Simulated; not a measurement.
# Nd3Co, PBE: a self-consistent calculation at fixed positions

Program: an electronic-structure code (development build), plane waves with its own PAW datasets. The cell is a known structure type with other elements put in, at an estimated volume. It was generated, and needn't be a real material.

## Input

Lengths are in Å, energies in eV and positions fractional. Keys for the starting density, mixing and convergence are left out.

```yaml
crystal:
  lattice:
    - [5.29248746, 0.0, 0.0]
    - [0.0, 5.29248746, 0.0]
    - [0.0, 0.0, 5.29248746]
  atoms:
    - { symbol: Nd, position: [0.0, 0.5, 0.5], spin: 3.0 }
    - { symbol: Nd, position: [0.5, 0.0, 0.5], spin: -3.0 }
    - { symbol: Nd, position: [0.5, 0.5, 0.0], spin: 3.0 }
    - { symbol: Co, position: [0.0, 0.0, 0.0], spin: -3.0 }
kpoints:
  mp_grid: { grid: [4, 4, 4], shift: [0.5, 0.5, 0.5] }
magnetization:
  spin_polarized: true
scf:
  occupations: { method: gaussian, width: 0.017 }
hamiltonian:
  pseudopotentials: { kind: paw }
  xc: pbe
basis:
  ecutwfc: 420
```

## Result

- Free energy: -27116.8771 eV per cell, -6779.2193 eV per atom (its zero depends on the PAW datasets)
- Energy extrapolated to zero smearing: -27116.8768 eV per cell
- Valence electrons: 59
- k-points at the start of the run: 32 (the crystal's symmetry wasn't imposed)
- Spin: collinear
- Total spin moment of the cell: about 11.5 μB

Electrons near each atom are the smooth valence density's integral over a sphere (radii in Å: Nd 1.40, Co 1.39). The spheres may overlap, only waves up to 11 Å⁻¹ are summed, and the values aren't ionic charges. The spin moments are the program's own, from other spheres that don't overlap.

| Atom | Electrons | Spin moment, μB |
|---|---|---|
| Nd 1 | 11.55 | 3.98 |
| Nd 2 | 11.55 | 3.97 |
| Nd 3 | 11.55 | 3.99 |
| Co 4 | 15.87 | -1.80 |

Long-wave Fourier components of the smooth valence density, as its integral over the cell times exp(-iG·r), in electrons:

| h k l | d, Å | Re | Im |
|---|---|---|---|
| 0 0 1 | 5.293 | 4.74 | 0.00 |
| 0 1 0 | 5.293 | 4.73 | 0.00 |
| 1 0 0 | 5.293 | 4.73 | 0.00 |
| 0 1 1 | 3.742 | 5.62 | 0.00 |
| 0 1 -1 | 3.742 | 5.62 | 0.00 |
| 1 0 1 | 3.742 | 5.61 | 0.00 |
| 1 0 -1 | 3.742 | 5.61 | 0.00 |
| 1 1 0 | 3.742 | 5.62 | 0.00 |
| 1 -1 0 | 3.742 | 5.62 | 0.00 |
| 1 1 1 | 3.056 | 32.8 | 0.00 |
| 1 1 -1 | 3.056 | 32.8 | 0.00 |
| 1 -1 1 | 3.056 | 32.8 | 0.00 |
| 1 -1 -1 | 3.056 | 32.8 | 0.00 |
| 0 0 2 | 2.646 | 28.5 | 0.00 |

This state isn't known to be the ground state. An open f shell has many self-consistent states, and a run often ends in a higher one.
